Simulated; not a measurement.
# C5NO2H7, r2SCAN: a self-consistent calculation at fixed positions

Program: an electronic-structure code (development build), plane waves with its own PAW datasets. The system is an isolated atom, molecule or cluster in a periodic box.

## Input

Lengths are in Å, energies in eV and positions fractional. Keys for the starting density, mixing and convergence are left out.

```yaml
crystal:
  lattice:
    - [13.155583, 0.0, 0.0]
    - [0.0, 14.248631, 0.0]
    - [0.0, 0.0, 11.909448]
  atoms:
    - { symbol: C, position: [0.48666778, 0.453386351, 0.491854788] }
    - { symbol: "N", position: [0.434819812, 0.366217449, 0.46967423] }
    - { symbol: C, position: [0.595352179, 0.465122666, 0.469876662] }
    - { symbol: C, position: [0.599778715, 0.570656652, 0.496891919] }
    - { symbol: C, position: [0.520104577, 0.611297417, 0.530105591] }
    - { symbol: C, position: [0.422071777, 0.533492663, 0.515810643] }
    - { symbol: O, position: [0.353709125, 0.558022117, 0.443985512] }
    - { symbol: O, position: [0.385146744, 0.533247319, 0.629790544] }
    - { symbol: H, position: [0.480726753, 0.30943255, 0.459333936] }
    - { symbol: H, position: [0.617020973, 0.454277977, 0.388287881] }
    - { symbol: H, position: [0.632840611, 0.424102507, 0.52586529] }
    - { symbol: H, position: [0.664857858, 0.618516755, 0.484366149] }
    - { symbol: H, position: [0.487702902, 0.69056745, 0.530890766] }
    - { symbol: H, position: [0.386817865, 0.570293911, 0.370209456] }
    - { symbol: H, position: [0.335142142, 0.481876945, 0.61361765] }
kpoints:
  mp_grid: { grid: [1, 1, 1], shift: [0.0, 0.0, 0.0] }
magnetization:
  spin_polarized: true
scf:
  occupations: { method: fermi_dirac }
hamiltonian:
  pseudopotentials: { kind: paw }
  xc: r2scan
total_charge: 1
basis:
  ecutwfc: 500
```

## Result

- Free energy: -2879.6703 eV per cell, -191.9780 eV per atom (its zero depends on the PAW datasets)
- Energy extrapolated to zero smearing: -2879.6488 eV per cell
- Valence electrons: 43
- k-points at the start of the run: 1
- Spin: collinear
- Total spin moment of the cell: about -1.0 μB

Electrons near each atom are the smooth valence density's integral over a sphere (radii in Å: C 1.06, N 1.02, O 0.95, H 0.66). The spheres may overlap, only waves up to 11 Å⁻¹ are summed, and the values aren't ionic charges. The spin moments are the program's own, from other spheres that don't overlap.

| Atom | Electrons | Spin moment, μB |
|---|---|---|
| C 1 | 4.57 | 0.01 |
| N 2 | 5.03 | -0.12 |
| C 3 | 4.87 | -0.01 |
| C 4 | 4.73 | 0.00 |
| C 5 | 4.46 | -0.05 |
| C 6 | 5.25 | -0.04 |
| O 7 | 6.07 | -0.06 |
| O 8 | 5.90 | 0.00 |
| H 9 | 0.93 | -0.01 |
| H 10 | 0.94 | 0.00 |
| H 11 | 0.96 | 0.00 |
| H 12 | 0.82 | -0.03 |
| H 13 | 0.70 | -0.01 |
| H 14 | 0.96 | 0.00 |
| H 15 | 0.97 | -0.01 |

Long-wave Fourier components of the smooth valence density, as its integral over the cell times exp(-iG·r), in electrons:

| h k l | d, Å | Re | Im |
|---|---|---|---|
| 0 1 0 | 14.249 | -36.8 | 2.94 |
| 1 0 0 | 13.156 | -34.3 | -7.24 |
| 0 0 1 | 11.909 | -38.5 | 0.96 |
| 1 1 0 | 9.666 | 29.6 | 4.89 |
| 1 -1 0 | 9.666 | 28.5 | 8.17 |
| 0 1 1 | 9.138 | 31.1 | -3.60 |
| 0 1 -1 | 9.138 | 34.5 | -1.12 |
| 1 0 1 | 8.829 | 32.7 | 4.54 |
| 1 0 -1 | 8.829 | 29.1 | 6.29 |
| 1 1 1 | 7.505 | -26.4 | -2.42 |
| 1 1 -1 | 7.505 | -25.9 | -4.72 |
| 1 -1 1 | 7.505 | -29.5 | -5.06 |
| 1 -1 -1 | 7.505 | -22.2 | -7.06 |
| 0 2 0 | 7.124 | 22.6 | -5.92 |

This state isn't known to be the ground state.
